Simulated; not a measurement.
# CaSb2O6, r2SCAN: a self-consistent calculation at fixed positions

Program: an electronic-structure code (development build), plane waves with its own PAW datasets. The cell is a known structure type with other elements put in, then strained and with its atoms displaced. It was generated, and needn't be a real material.

## Input

Lengths are in Å, energies in eV and positions fractional. Keys for the starting density, mixing and convergence are left out.

```yaml
crystal:
  lattice:
    - [2.55555, 4.397599, 0.180672]
    - [-2.448351, 4.335708, 0.003872]
    - [0.19202, 0.11572, 5.486264]
  atoms:
    - { symbol: Ca, position: [0.991988, 0.015527, 0.006098] }
    - { symbol: Sb, position: [0.333645, 0.336531, 0.508201] }
    - { symbol: Sb, position: [0.650513, 0.672779, 0.511342] }
    - { symbol: O, position: [0.413043, 0.595983, 0.291375] }
    - { symbol: O, position: [0.994847, 0.389099, 0.32144] }
    - { symbol: O, position: [0.597554, 0.008007, 0.319819] }
    - { symbol: O, position: [0.988505, 0.631124, 0.682116] }
    - { symbol: O, position: [0.588927, 0.388418, 0.680927] }
    - { symbol: O, position: [0.382384, 0.991573, 0.673765] }
kpoints:
  mp_grid: { grid: [4, 4, 4], shift: [0.5, 0.5, 0.0] }
magnetization:
  spin_polarized: false
scf:
  occupations: { method: fermi_dirac, width: 0.1491 }
  lower_state_search: "off"
hamiltonian:
  pseudopotentials: { kind: paw }
  xc: r2scan
basis:
  ecutwfc: 500
```

## Result

- Free energy: -18229.1492 eV per cell, -2025.4610 eV per atom (its zero depends on the PAW datasets)
- Energy extrapolated to zero smearing: -18229.1492 eV per cell
- Valence electrons: 76
- k-points at the start of the run: 32
- Spin: not polarised

Electrons near each atom are the smooth valence density's integral over a sphere (radii in Å: Ca 1.40, Sb 1.40, O 0.95). The spheres may overlap, only waves up to 11 Å⁻¹ are summed, and the values aren't ionic charges.

| Atom | Electrons |
|---|---|
| Ca 1 | 8.21 |
| Sb 2 | 15.46 |
| Sb 3 | 15.55 |
| O 4 | 5.89 |
| O 5 | 5.93 |
| O 6 | 6.05 |
| O 7 | 5.96 |
| O 8 | 6.05 |
| O 9 | 6.16 |

Long-wave Fourier components of the smooth valence density, as the integral over the cell of the density times exp(-iG·r), in electrons:

| h k l | d, Å | Re | Im |
|---|---|---|---|
| 0 0 1 | 5.473 | -29.9 | 0.67 |
| 1 0 0 | 4.377 | -11.6 | -0.15 |
| 1 1 0 | 4.363 | -8.31 | -0.50 |
| 0 1 0 | 4.293 | -9.25 | -0.27 |
| 1 0 1 | 3.562 | 19.4 | 0.37 |
| 1 1 1 | 3.482 | 17.2 | -0.60 |
| 0 1 -1 | 3.445 | 18.1 | -0.35 |
| 1 1 -1 | 3.345 | 18.6 | 0.63 |
| 0 1 1 | 3.314 | 15.2 | -0.38 |
| 1 0 -1 | 3.290 | 17.6 | 0.62 |
| 0 0 2 | 2.736 | 4.03 | -3.61 |
| 2 1 0 | 2.538 | 7.87 | 0.76 |
| 1 -1 0 | 2.497 | 10.3 | 0.63 |
| 1 2 0 | 2.489 | 8.68 | -1.82 |

This state isn't known to be the ground state.
